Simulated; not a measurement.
# Sr3As12Rh18, PBE: a self-consistent calculation at fixed positions

Program: an electronic-structure code (development build), plane waves with its own PAW datasets. The cell is a slab in vacuum. It was generated, and needn't be a real material.

## Input

Lengths are in Å, energies in eV and positions fractional. Keys for the starting density, mixing and convergence are left out.

```yaml
crystal:
  lattice:
    - [7.89532, 0.0, 0.0]
    - [-3.064694, 6.373025, 0.0]
    - [0.0, 0.0, 26.02282113]
  atoms:
    - { symbol: Sr, position: [0.063156, 0.046841, 0.34010187] }
    - { symbol: Sr, position: [0.316793, 0.171425, 0.45884565] }
    - { symbol: Sr, position: [0.607402, 0.338292, 0.58865744] }
    - { symbol: As, position: [0.07659, 0.343821, 0.42297004] }
    - { symbol: As, position: [0.349655, 0.478757, 0.5418102] }
    - { symbol: As, position: [0.588571, 0.63641, 0.67336362] }
    - { symbol: As, position: [0.439349, 0.239896, 0.34792832] }
    - { symbol: As, position: [0.750877, 0.35353, 0.47602031] }
    - { symbol: As, position: [0.006811, 0.507958, 0.60457538] }
    - { symbol: As, position: [0.097684, 0.780404, 0.43159013] }
    - { symbol: As, position: [0.343679, 0.893466, 0.5503964] }
    - { symbol: As, position: [0.631254, 0.033931, 0.66978472] }
    - { symbol: Rh, position: [0.7134, 0.58034, 0.38913199] }
    - { symbol: Rh, position: [0.012974, 0.756064, 0.52635233] }
    - { symbol: Rh, position: [0.338606, 0.875727, 0.65236158] }
    - { symbol: Rh, position: [0.995299, 0.52019, 0.34236758] }
    - { symbol: Rh, position: [0.284358, 0.66178, 0.46385671] }
    - { symbol: Rh, position: [0.557948, 0.804506, 0.60158154] }
    - { symbol: Rh, position: [0.715991, 0.137313, 0.39098432] }
    - { symbol: Rh, position: [0.993803, 0.299257, 0.50954738] }
    - { symbol: Rh, position: [0.255195, 0.466785, 0.6449824] }
    - { symbol: As, position: [0.589181, 0.761005, 0.43071517] }
    - { symbol: As, position: [0.843845, 0.904879, 0.54647715] }
    - { symbol: As, position: [0.128215, 0.090464, 0.66719749] }
    - { symbol: Rh, position: [0.343131, 0.871753, 0.37011178] }
    - { symbol: Rh, position: [0.638525, 0.032688, 0.49419342] }
    - { symbol: Rh, position: [0.893886, 0.170541, 0.61144027] }
    - { symbol: Rh, position: [0.63637, 0.809476, 0.32663638] }
    - { symbol: Rh, position: [0.932555, 0.98657, 0.45920632] }
    - { symbol: Rh, position: [0.20593, 0.120781, 0.57487343] }
    - { symbol: Rh, position: [0.329495, 0.463521, 0.36773238] }
    - { symbol: Rh, position: [0.626681, 0.622011, 0.50447607] }
    - { symbol: Rh, position: [0.917526, 0.764389, 0.62606761] }
kpoints:
  mp_grid: { grid: [3, 3, 1], shift: [0.5, 0.0, 0.0] }
magnetization:
  spin_polarized: false
scf:
  occupations: { method: fermi_dirac, width: 0.1121 }
  lower_state_search: "off"
hamiltonian:
  pseudopotentials: { kind: paw }
  xc: pbe
efield:
  axis: 3
  dipole_correction: true
  amplitude: -0.095
basis:
  ecutwfc: 420
```

## Result

- Free energy: -184157.2339 eV per cell, -5580.5222 eV per atom (its zero depends on the PAW datasets)
- Energy extrapolated to zero smearing: -184156.7656 eV per cell
- Valence electrons: 516
- k-points at the start of the run: 5
- Spin: not polarised

Electrons near each atom are the smooth valence density's integral over a sphere (radii in Å: Sr 1.40, As 1.40, Rh 1.40). The spheres may overlap, only waves up to 11 Å⁻¹ are summed, and the values aren't ionic charges.

| Atom | Electrons |
|---|---|
| Sr 1 | 8.22 |
| Sr 2 | 8.40 |
| Sr 3 | 8.29 |
| As 4 | 14.75 |
| As 5 | 14.61 |
| As 6 | 14.21 |
| As 7 | 14.47 |
| As 8 | 14.80 |
| As 9 | 14.78 |
| As 10 | 14.77 |
| As 11 | 14.47 |
| As 12 | 14.65 |
| Rh 13 | 16.38 |
| Rh 14 | 16.83 |
| Rh 15 | 16.56 |
| Rh 16 | 15.98 |
| Rh 17 | 16.82 |
| Rh 18 | 16.89 |
| Rh 19 | 16.18 |
| Rh 20 | 16.73 |
| Rh 21 | 16.39 |
| As 22 | 15.00 |
| As 23 | 15.38 |
| As 24 | 14.17 |
| Rh 25 | 16.35 |
| Rh 26 | 16.86 |
| Rh 27 | 16.74 |
| Rh 28 | 16.08 |
| Rh 29 | 16.81 |
| Rh 30 | 16.56 |
| Rh 31 | 16.64 |
| Rh 32 | 16.95 |
| Rh 33 | 16.51 |

Long-wave Fourier components of the smooth valence density, as its integral over the cell times exp(-iG·r), in electrons:

| h k l | d, Å | Re | Im |
|---|---|---|---|
| 0 0 1 | 26.023 | -402 | 9.64 |
| 0 0 2 | 13.011 | 151 | -8.98 |
| 0 0 3 | 8.674 | 54.7 | -0.77 |
| 1 0 0 | 7.115 | 1.04 | 0.28 |
| 1 0 1 | 6.863 | -2.24 | 4.98 |
| 1 0 -1 | 6.863 | -18.2 | -11.6 |
| 0 0 4 | 6.506 | -99.6 | 8.84 |
| 0 1 0 | 6.373 | 17.0 | 44.7 |
| 1 -1 0 | 6.292 | 8.33 | 56.3 |
| 1 0 2 | 6.243 | 16.2 | -4.55 |
| 1 0 -2 | 6.243 | 36.5 | 27.0 |
| 0 1 1 | 6.190 | -17.3 | -11.4 |
| 0 1 -1 | 6.190 | -5.69 | -55.6 |
| 1 -1 1 | 6.116 | -13.7 | -33.2 |

This state isn't known to be the ground state.
